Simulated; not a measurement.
# AgCd, PBE: a self-consistent calculation at fixed positions

Program: an electronic-structure code (development build), plane waves with its own PAW datasets. The cell is strained, with displaced atoms. It was generated, and needn't be a real material.

## Input

Lengths are in Å, energies in eV and positions fractional. Keys for the starting density, mixing and convergence are left out.

```yaml
crystal:
  lattice:
    - [3.391949, 0.036197, -0.001367]
    - [0.036197, 3.461294, -0.010477]
    - [-0.001367, -0.010477, 3.382622]
  atoms:
    - { symbol: Ag, position: [0.979306, 0.081528, 0.991008] }
    - { symbol: Cd, position: [0.503997, 0.598224, 0.490482] }
kpoints:
  mp_grid: { grid: [5, 5, 5], shift: [0.0, 0.5, 0.0] }
magnetization:
  spin_polarized: false
scf:
  occupations: { method: fermi_dirac }
  lower_state_search: "off"
hamiltonian:
  pseudopotentials: { kind: paw }
  xc: pbe
basis:
  ecutwfc: 420
```

## Result

- Free energy: -15845.1117 eV per cell, -7922.5558 eV per atom (its zero depends on the PAW datasets)
- Energy extrapolated to zero smearing: -15845.1006 eV per cell
- Valence electrons: 39
- k-points at the start of the run: 63
- Spin: not polarised

Electrons near each atom are the smooth valence density's integral over a sphere (radii in Å: Ag 1.40, Cd 1.40). The spheres may overlap, only waves up to 11 Å⁻¹ are summed, and the values aren't ionic charges.

| Atom | Electrons |
|---|---|
| Ag 1 | 18.01 |
| Cd 2 | 18.71 |

Long-wave Fourier components of the smooth valence density, as its integral over the cell times exp(-iG·r), in electrons:

| h k l | d, Å | Re | Im |
|---|---|---|---|
| 0 1 0 | 3.461 | 0.12 | 1.70 |
| 1 0 0 | 3.391 | -0.92 | 2.15 |
| 0 0 1 | 3.383 | -0.81 | -0.09 |
| 1 1 0 | 2.448 | 19.0 | -10.8 |
| 0 1 -1 | 2.426 | 17.7 | -12.8 |
| 0 1 1 | 2.412 | 18.9 | -10.5 |
| 1 -1 0 | 2.397 | 17.6 | 12.5 |
| 1 0 -1 | 2.396 | 21.5 | -0.19 |
| 1 0 1 | 2.394 | 21.3 | 2.30 |
| 1 1 -1 | 1.988 | 0.50 | 2.41 |
| 1 1 1 | 1.979 | 0.19 | 2.39 |
| 1 -1 1 | 1.959 | -0.94 | -0.24 |
| 1 -1 -1 | 1.952 | -0.99 | -0.08 |
| 0 2 0 | 1.730 | 5.98 | -12.9 |

This state isn't known to be the ground state.
